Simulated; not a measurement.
# O6Cu2Li2, r2SCAN +U: a self-consistent calculation at fixed positions

Program: an electronic-structure code (development build), plane waves with its own PAW datasets. The cell is a known structure type with other elements put in, at an estimated volume. It was generated, and needn't be a real material.

## Input

Lengths are in Å, energies in eV and positions fractional. Keys for the starting density, mixing and convergence are left out.

```yaml
crystal:
  lattice:
    - [3.33737513, 0.0, 0.0]
    - [0.0, 3.33737513, 0.0]
    - [0.0, 0.0, 6.67475027]
  atoms:
    - { symbol: O, position: [0.5, 0.0, 0.0], spin: 0.0 }
    - { symbol: O, position: [0.5, 0.0, 0.5], spin: 0.0 }
    - { symbol: O, position: [0.0, 0.5, 0.0], spin: 0.0 }
    - { symbol: O, position: [0.0, 0.5, 0.5], spin: 0.0 }
    - { symbol: O, position: [0.0, 0.0, 0.25], spin: 0.0 }
    - { symbol: O, position: [0.0, 0.0, 0.75], spin: 0.0 }
    - { symbol: Cu, position: [0.0, 0.0, 0.0], spin: 1.0 }
    - { symbol: Cu, position: [0.0, 0.0, 0.5], spin: -1.0 }
    - { symbol: Li, position: [0.5, 0.5, 0.25], spin: 0.0 }
    - { symbol: Li, position: [0.5, 0.5, 0.75], spin: 0.0 }
kpoints:
  mp_grid: { grid: [5, 5, 3], shift: [0.0, 0.0, 0.5] }
magnetization:
  spin_polarized: true
scf:
  occupations: { method: fermi_dirac }
hamiltonian:
  pseudopotentials: { kind: paw }
  xc: r2scan
  hubbard:
    projectors: all-electron-ortho-atomic
    sites: [{ species: Cu, l: d, u_eff: 1.68 }]
basis:
  ecutwfc: 500
```

## Result

- Free energy: -17065.6699 eV per cell, -1706.5670 eV per atom (its zero depends on the PAW datasets)
- Energy extrapolated to zero smearing: -17065.6020 eV per cell
- Valence electrons: 80
- k-points at the start of the run: 12
- Spin: collinear, with every site's spin moment under 0.01 μB

Electrons near each atom are the smooth valence density's integral over a sphere (radii in Å: O 0.95, Cu 1.40, Li 1.40). The spheres may overlap, only waves up to 11 Å⁻¹ are summed, and the values aren't ionic charges.

| Atom | Electrons |
|---|---|
| O 1 | 5.89 |
| O 2 | 5.89 |
| O 3 | 5.89 |
| O 4 | 5.89 |
| O 5 | 5.90 |
| O 6 | 5.90 |
| Cu 7 | 23.51 |
| Cu 8 | 23.51 |
| Li 9 | 2.92 |
| Li 10 | 2.92 |

Long-wave Fourier components of the smooth valence density, as its integral over the cell times exp(-iG·r), in electrons:

| h k l | d, Å | Re | Im |
|---|---|---|---|
| 0 0 2 | 3.337 | 35.3 | 0.00 |
| 0 1 0 | 3.337 | 35.3 | 0.00 |
| 1 0 0 | 3.337 | 35.3 | 0.00 |
| 0 1 2 | 2.360 | 20.9 | 0.00 |
| 0 1 -2 | 2.360 | 20.9 | 0.00 |
| 1 0 2 | 2.360 | 20.9 | 0.00 |
| 1 0 -2 | 2.360 | 20.9 | 0.00 |
| 1 1 0 | 2.360 | 20.9 | 0.00 |
| 1 -1 0 | 2.360 | 20.9 | 0.00 |
| 1 1 2 | 1.927 | 1.70 | 0.00 |
| 1 1 -2 | 1.927 | 1.70 | 0.00 |
| 1 -1 2 | 1.927 | 1.70 | 0.00 |
| 1 -1 -2 | 1.927 | 1.70 | 0.00 |
| 0 0 4 | 1.669 | 35.5 | 0.00 |

This state isn't known to be the ground state.
